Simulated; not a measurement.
# Mn2Sn2Sr2Eu, PBE: a self-consistent calculation at fixed positions

Program: an electronic-structure code (development build), plane waves with its own PAW datasets. The cell is a crystal's, with a point defect. It was generated, and needn't be a real material.

## Input

Lengths are in Å, energies in eV and positions fractional. Keys for the starting density, mixing and convergence are left out.

```yaml
crystal:
  lattice:
    - [5.064785, -0.010729, -0.026558]
    - [-0.010729, 5.142145, -0.038159]
    - [-0.044139, -0.063419, 8.382538]
  atoms:
    - { symbol: Mn, position: [0.026504, 0.983118, 0.007449] }
    - { symbol: Mn, position: [0.503378, 0.489689, 0.002188] }
    - { symbol: Sn, position: [0.00228, 0.489684, 0.675956] }
    - { symbol: Sn, position: [0.487696, 0.987136, 0.312666] }
    - { symbol: Sr, position: [0.024477, 0.507904, 0.199712] }
    - { symbol: Sr, position: [0.496276, 0.015234, 0.791125] }
    - { symbol: Eu, position: [0.430083, 0.464617, 0.515216] }
kpoints:
  mp_grid: { grid: [4, 4, 2], shift: [0.5, 0.0, 0.5] }
magnetization:
  spin_polarized: false
scf:
  occupations: { method: fermi_dirac }
  lower_state_search: "off"
hamiltonian:
  pseudopotentials: { kind: paw }
  xc: pbe
basis:
  ecutwfc: 420
```

## Result

- Free energy: -35686.4753 eV per cell, -5098.0679 eV per atom (its zero depends on the PAW datasets)
- Energy extrapolated to zero smearing: -35685.7260 eV per cell
- Valence electrons: 95
- k-points at the start of the run: 16
- Spin: not polarised

Electrons near each atom are the smooth valence density's integral over a sphere (radii in Å: Mn 1.40, Sn 1.40, Sr 1.40, Eu 1.40). The spheres may overlap, only waves up to 11 Å⁻¹ are summed, and the values aren't ionic charges.

| Atom | Electrons |
|---|---|
| Mn 1 | 13.95 |
| Mn 2 | 13.93 |
| Sn 3 | 12.32 |
| Sn 4 | 12.16 |
| Sr 5 | 8.12 |
| Sr 6 | 8.10 |
| Eu 7 | 14.99 |

Long-wave Fourier components of the smooth valence density, as its integral over the cell times exp(-iG·r), in electrons:

| h k l | d, Å | Re | Im |
|---|---|---|---|
| 0 0 1 | 8.382 | 7.28 | 0.38 |
| 0 1 0 | 5.142 | -13.3 | -2.61 |
| 1 0 0 | 5.064 | -12.3 | -9.97 |
| 0 1 -1 | 4.412 | 9.79 | 11.5 |
| 1 0 -1 | 4.355 | 11.6 | -1.71 |
| 0 1 1 | 4.354 | 15.0 | -5.10 |
| 1 0 1 | 4.314 | 9.62 | 8.75 |
| 0 0 2 | 4.191 | 12.3 | -5.43 |
| 1 -1 0 | 3.616 | 3.51 | -0.97 |
| 1 1 0 | 3.600 | 2.04 | 6.27 |
| 1 1 -1 | 3.330 | 19.0 | -5.62 |
| 1 -1 1 | 3.324 | 15.8 | -5.96 |
| 1 -1 -1 | 3.317 | 15.6 | -7.03 |
| 1 1 1 | 3.287 | 17.1 | -5.36 |

This state isn't known to be the ground state.
